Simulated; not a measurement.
# Sr2GaTaO6, HSE06: a self-consistent calculation at fixed positions

Program: an electronic-structure code (development build), plane waves with its own PAW datasets. The cell is a known structure type with other elements put in, at an estimated volume. It was generated, and needn't be a real material.

## Input

Lengths are in Å, energies in eV and positions fractional. Keys for the starting density, mixing and convergence are left out.

```yaml
crystal:
  lattice:
    - [0.0, 5.759593, 0.0]
    - [5.759593, 0.0, 0.0]
    - [2.879796, 2.879796, -4.083188]
  atoms:
    - { symbol: Sr, position: [0.75, 0.25, 0.5] }
    - { symbol: Sr, position: [0.25, 0.75, 0.5] }
    - { symbol: Ga, position: [0.0, 0.0, 0.0] }
    - { symbol: Ta, position: [0.5, 0.5, 0.0] }
    - { symbol: O, position: [0.2641, 0.2641, 0.4718] }
    - { symbol: O, position: [0.7359, 0.7359, 0.5282] }
    - { symbol: O, position: [0.28, 0.2229, 0.0] }
    - { symbol: O, position: [0.2229, 0.72, 0.0] }
    - { symbol: O, position: [0.72, 0.7771, 0.0] }
    - { symbol: O, position: [0.7771, 0.28, 0.0] }
kpoints:
  mp_grid: { grid: [2, 2, 3], shift: [0, 0, 0] }
magnetization:
  spin_polarized: false
scf:
  occupations: { method: fermi_dirac }
hamiltonian:
  pseudopotentials: { kind: paw }
  xc: hse06
basis:
  ecutwfc: 420
```

## Result

The hybrid ran on the mesh above. Its free energy and density were then corrected to a 4×4×5 mesh, by adding the change that a PBE run showed between the two meshes.

- Free energy: -24225.6238 eV per cell, -2422.5624 eV per atom (its zero depends on the PAW datasets)
- Valence electrons: 82
- k-points at the start of the run: 8
- Spin: not polarised

Electrons near each atom are the smooth valence density's integral over a sphere (radii in Å: Sr 1.40, Ga 1.40, Ta 1.40, O 0.95). The spheres may overlap, only waves up to 11 Å⁻¹ are summed, and the values aren't ionic charges.

| Atom | Electrons |
|---|---|
| Sr 1 | 7.97 |
| Sr 2 | 7.97 |
| Ga 3 | 12.19 |
| Ta 4 | 11.76 |
| O 5 | 5.77 |
| O 6 | 5.77 |
| O 7 | 5.74 |
| O 8 | 5.74 |
| O 9 | 5.74 |
| O 10 | 5.74 |

Long-wave Fourier components of the smooth valence density, as the integral over the cell of the density times exp(-iG·r), in electrons:

| h k l | d, Å | Re | Im |
|---|---|---|---|
| 0 1 0 | 4.707 | 0.31 | 0.00 |
| 0 1 1 | 4.707 | 0.31 | 0.00 |
| 1 0 0 | 4.707 | 0.31 | 0.00 |
| 1 0 1 | 4.707 | 0.31 | 0.00 |
| 0 0 1 | 4.083 | 17.0 | 0.00 |
| 1 -1 0 | 4.073 | 16.0 | 0.00 |
| 1 1 1 | 4.073 | 16.0 | 0.00 |
| 1 1 0 | 2.884 | 14.3 | 0.00 |
| 1 1 2 | 2.884 | 14.3 | 0.00 |
| 1 -1 1 | 2.884 | 14.3 | 0.00 |
| 1 -1 -1 | 2.884 | 14.3 | 0.00 |
| 0 2 1 | 2.880 | 15.9 | 0.00 |
| 2 0 1 | 2.880 | 15.9 | 0.00 |
| 0 1 2 | 2.461 | 5.07 | 0.00 |

This state isn't known to be the ground state.
